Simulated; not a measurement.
# Bi2O9SrTa2, a composed functional: a self-consistent calculation at fixed positions

Program: an electronic-structure code (development build), plane waves with its own PAW datasets. The cell is strained, with displaced atoms. It was generated, and needn't be a real material.

## Input

Lengths are in Å, energies in eV and positions fractional. Keys for the starting density, mixing and convergence are left out.

```yaml
crystal:
  lattice:
    - [-2.12805316, 2.03930751, 12.47264618]
    - [1.78074708, -2.06428804, 12.42230124]
    - [2.12650741, 2.0627423, -12.47654796]
  atoms:
    - { symbol: Bi, position: [0.20420684, 0.20535903, 0.00834453] }
    - { symbol: Bi, position: [0.78988081, 0.79436441, 0.98521815] }
    - { symbol: O, position: [0.50206289, 0.50247035, 0.00213471] }
    - { symbol: O, position: [0.34458023, 0.35503565, 0.00335302] }
    - { symbol: O, position: [0.65796747, 0.64791093, 0.00146597] }
    - { symbol: Sr, position: [0.00658487, 0.99167216, 0.99813025] }
    - { symbol: O, position: [0.75182087, 0.25863644, 0.51081895] }
    - { symbol: O, position: [0.24785882, 0.7571831, 0.50688631] }
    - { symbol: O, position: [0.57522233, 0.08225522, 0.50465449] }
    - { symbol: O, position: [0.07140015, 0.57657708, 0.49526726] }
    - { symbol: O, position: [0.42349548, 0.93105082, 0.50700018] }
    - { symbol: O, position: [0.92667094, 0.4238261, 0.50177113] }
    - { symbol: Ta, position: [0.40786638, 0.41512634, 0.99264259] }
    - { symbol: Ta, position: [0.5833499, 0.58820618, 0.99597335] }
kpoints:
  mp_grid: { grid: [5, 5, 6], shift: [0.5, 0.5, 0.5] }
magnetization:
  spin_polarized: false
scf:
  occupations: { method: fermi_dirac }
  lower_state_search: "off"
hamiltonian:
  pseudopotentials: { kind: paw }
  xc: { exchange: r2scan, correlation: pbesol }
basis:
  ecutwfc: 500
```

## Result

- Free energy: -53466.0379 eV per cell, -3819.0027 eV per atom (its zero depends on the PAW datasets)
- Energy extrapolated to zero smearing: -53466.0310 eV per cell
- Valence electrons: 120
- k-points at the start of the run: 75
- Spin: not polarised

Electrons near each atom are the smooth valence density's integral over a sphere (radii in Å: Bi 1.40, O 0.95, Sr 1.40, Ta 1.40). The spheres may overlap, only waves up to 11 Å⁻¹ are summed, and the values aren't ionic charges.

| Atom | Electrons |
|---|---|
| Bi 1 | 12.45 |
| Bi 2 | 12.43 |
| O 3 | 5.77 |
| O 4 | 5.94 |
| O 5 | 6.05 |
| Sr 6 | 8.01 |
| O 7 | 5.69 |
| O 8 | 5.68 |
| O 9 | 5.86 |
| O 10 | 5.78 |
| O 11 | 5.87 |
| O 12 | 5.79 |
| Ta 13 | 12.41 |
| Ta 14 | 12.66 |

Long-wave Fourier components of the smooth valence density, as the integral over the cell of the density times exp(-iG·r), in electrons:

| h k l | d, Å | Re | Im |
|---|---|---|---|
| 1 1 -1 | 12.444 | 1.77 | -0.40 |
| 2 2 -2 | 6.222 | 4.47 | 0.46 |
| 3 3 -3 | 4.148 | -21.3 | 0.57 |
| 0 1 -1 | 4.049 | -13.2 | 0.71 |
| 1 0 0 | 4.046 | -13.7 | -0.44 |
| 1 0 -1 | 3.875 | -12.4 | 0.15 |
| 0 1 0 | 3.842 | -14.1 | 0.21 |
| 1 2 -2 | 3.680 | -4.49 | 0.61 |
| 2 1 -1 | 3.674 | -2.91 | -0.44 |
| 2 1 -2 | 3.572 | -3.94 | -0.11 |
| 1 2 -1 | 3.497 | -3.18 | 0.27 |
| 2 3 -3 | 3.169 | 28.4 | -0.92 |
| 3 2 -2 | 3.163 | 28.4 | 0.21 |
| 3 2 -3 | 3.115 | 27.3 | -1.07 |

This state isn't known to be the ground state.
